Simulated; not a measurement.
# Cu2F4, a composed functional +U: a self-consistent calculation at fixed positions

Program: an electronic-structure code (development build), plane waves with its own PAW datasets. The cell matches entry 9009094 of the Crystallography Open Database, at 1.044 times its volume per atom.

## Input

Lengths are in Å, energies in eV and positions fractional. Keys for the starting density, mixing and convergence are left out.

```yaml
crystal:
  lattice:
    - [4.65616488, 0.0, 0.0]
    - [0.0, 4.60544413, 0.0]
    - [-0.39117871, 0.0, 3.34506392]
  symmetry: { detect: false, time_reversal: true }
  atoms:
    - { symbol: Cu, position: [0.0, 0.0, 0.0], spin: 1.0 }
    - { symbol: Cu, position: [0.5, 0.5, 0.5], spin: 1.0 }
    - { symbol: F, position: [0.3, 0.3, 0.044] }
    - { symbol: F, position: [0.2, 0.8, 0.456] }
    - { symbol: F, position: [0.7, 0.7, 0.956] }
    - { symbol: F, position: [0.8, 0.2, 0.544] }
kpoints:
  mp_grid: { grid: [4, 4, 5], shift: [0.0, 0.5, 0.0] }
magnetization:
  spin_polarized: true
scf:
  occupations: { method: cold, width: 0.0715 }
  lower_state_search: standard
hamiltonian:
  pseudopotentials: { kind: paw }
  xc:
    exchange: { pbe: { weight: 1.0, kappa: 0.657, mu: 0.2613 } }
    correlation: { pbesol: 1.0 }
  hubbard:
    projectors: all-electron-ortho-atomic
    sites: [{ species: Cu, l: d, u_eff: 1.77 }]
basis:
  ecutwfc: 420
```

## Result

- Free energy: -16536.9190 eV per cell, -2756.1532 eV per atom (its zero depends on the PAW datasets)
- Energy extrapolated to zero smearing: -16536.9190 eV per cell
- Valence electrons: 66
- k-points at the start of the run: 40
- Spin: collinear
- Total spin moment of the cell: about 0.0 μB

Electrons near each atom are the smooth valence density's integral over a sphere (radii in Å: Cu 1.40, F 0.96). The spheres may overlap, only waves up to 11 Å⁻¹ are summed, and the values aren't ionic charges. The spin moments are the program's own, from other spheres that don't overlap.

| Atom | Electrons | Spin moment, μB |
|---|---|---|
| Cu 1 | 18.69 | 0.70 |
| Cu 2 | 18.69 | -0.70 |
| F 3 | 6.70 | 0.00 |
| F 4 | 6.70 | 0.00 |
| F 5 | 6.70 | 0.00 |
| F 6 | 6.70 | 0.00 |

Long-wave Fourier components of the smooth valence density, as its integral over the cell times exp(-iG·r), in electrons:

| h k l | d, Å | Re | Im |
|---|---|---|---|
| 1 1 0 | 3.263 | 31.8 | 0.00 |
| 1 -1 0 | 3.263 | 31.8 | 0.00 |
| 1 0 -1 | 2.873 | 27.4 | 0.00 |
| 0 1 1 | 2.707 | 21.3 | 0.00 |
| 0 1 -1 | 2.707 | 21.3 | 0.00 |
| 1 0 1 | 2.572 | 15.7 | 0.00 |
| 1 1 -1 | 2.438 | -18.1 | 0.00 |
| 1 -1 -1 | 2.438 | 18.1 | 0.00 |
| 2 0 0 | 2.312 | 10.4 | 0.00 |
| 0 2 0 | 2.303 | 10.4 | 0.00 |
| 1 1 1 | 2.246 | -14.1 | 0.00 |
| 1 -1 1 | 2.246 | 14.1 | 0.00 |
| 2 1 0 | 2.067 | 9.29 | 0.00 |
| 2 -1 0 | 2.067 | -9.29 | 0.00 |

This state isn't known to be the ground state.
